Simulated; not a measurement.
# P2B4O8F2, r2SCAN: a self-consistent calculation at fixed positions

Program: an electronic-structure code (development build), plane waves with its own PAW datasets. The cell is a known structure type with other elements put in, then strained and with its atoms displaced. It was generated, and needn't be a real material.

## Input

Lengths are in Å, energies in eV and positions fractional. Keys for the starting density, mixing and convergence are left out.

```yaml
crystal:
  lattice:
    - [4.310646, 0.061536, 0.003805]
    - [-1.515184, 5.773719, -0.112489]
    - [-0.622174, -0.638487, 6.779723]
  atoms:
    - { symbol: P, position: [0.401354, 0.607369, 0.312588] }
    - { symbol: P, position: [0.607512, 0.422501, 0.719123] }
    - { symbol: B, position: [0.040435, 0.923261, 0.314954] }
    - { symbol: B, position: [0.981114, 0.059816, 0.707745] }
    - { symbol: O, position: [0.332475, 0.960705, 0.305929] }
    - { symbol: O, position: [0.631558, 0.046872, 0.705434] }
    - { symbol: F, position: [0.57815, 0.254032, 0.077884] }
    - { symbol: F, position: [0.442597, 0.744125, 0.89114] }
    - { symbol: O, position: [0.827661, 0.730293, 0.286361] }
    - { symbol: O, position: [0.153892, 0.271408, 0.743626] }
    - { symbol: B, position: [0.596984, 0.170154, 0.258118] }
    - { symbol: B, position: [0.390418, 0.81775, 0.726475] }
    - { symbol: O, position: [0.579193, 0.328839, 0.420699] }
    - { symbol: O, position: [0.426976, 0.650882, 0.578477] }
    - { symbol: O, position: [0.894036, 0.1618, 0.286245] }
    - { symbol: O, position: [0.083986, 0.875913, 0.7062] }
kpoints:
  mp_grid: { grid: [4, 3, 3], shift: [0.5, 0.5, 0.5] }
magnetization:
  spin_polarized: false
scf:
  occupations: { method: fermi_dirac }
  lower_state_search: "off"
hamiltonian:
  pseudopotentials: { kind: paw }
  xc: r2scan
basis:
  ecutwfc: 500
```

## Result

- Free energy: -8314.6677 eV per cell, -519.6667 eV per atom (its zero depends on the PAW datasets)
- Energy extrapolated to zero smearing: -8314.6677 eV per cell
- Valence electrons: 84
- k-points at the start of the run: 18
- Spin: not polarised

Electrons near each atom are the smooth valence density's integral over a sphere (radii in Å: P 1.39, B 1.15, O 0.95, F 0.96). The spheres may overlap, only waves up to 11 Å⁻¹ are summed, and the values aren't ionic charges.

| Atom | Electrons |
|---|---|
| P 1 | 4.67 |
| P 2 | 4.10 |
| B 3 | 5.59 |
| B 4 | 5.73 |
| O 5 | 6.10 |
| O 6 | 5.90 |
| F 7 | 6.87 |
| F 8 | 6.96 |
| O 9 | 5.99 |
| O 10 | 5.91 |
| B 11 | 6.09 |
| B 12 | 6.23 |
| O 13 | 5.82 |
| O 14 | 5.95 |
| O 15 | 5.99 |
| O 16 | 6.14 |

Long-wave Fourier components of the smooth valence density, as its integral over the cell times exp(-iG·r), in electrons:

| h k l | d, Å | Re | Im |
|---|---|---|---|
| 0 0 1 | 6.767 | -11.0 | 1.49 |
| 0 1 0 | 5.760 | 10.1 | -0.87 |
| 0 1 -1 | 4.649 | 5.11 | -2.39 |
| 0 1 1 | 4.163 | -5.19 | -1.69 |
| 1 0 0 | 4.157 | -15.6 | 0.97 |
| 1 -1 0 | 3.859 | -1.86 | -0.30 |
| 1 0 -1 | 3.740 | -11.7 | 1.74 |
| 1 -1 -1 | 3.401 | 7.71 | -0.81 |
| 0 0 2 | 3.384 | -23.5 | 3.45 |
| 1 0 1 | 3.372 | 7.62 | -0.30 |
| 1 -1 1 | 3.306 | -15.9 | 2.23 |
| 0 1 -2 | 3.071 | -9.15 | -0.53 |
| 1 1 0 | 3.031 | 15.3 | -1.40 |
| 1 1 -1 | 2.927 | -7.79 | 0.63 |

This state isn't known to be the ground state.
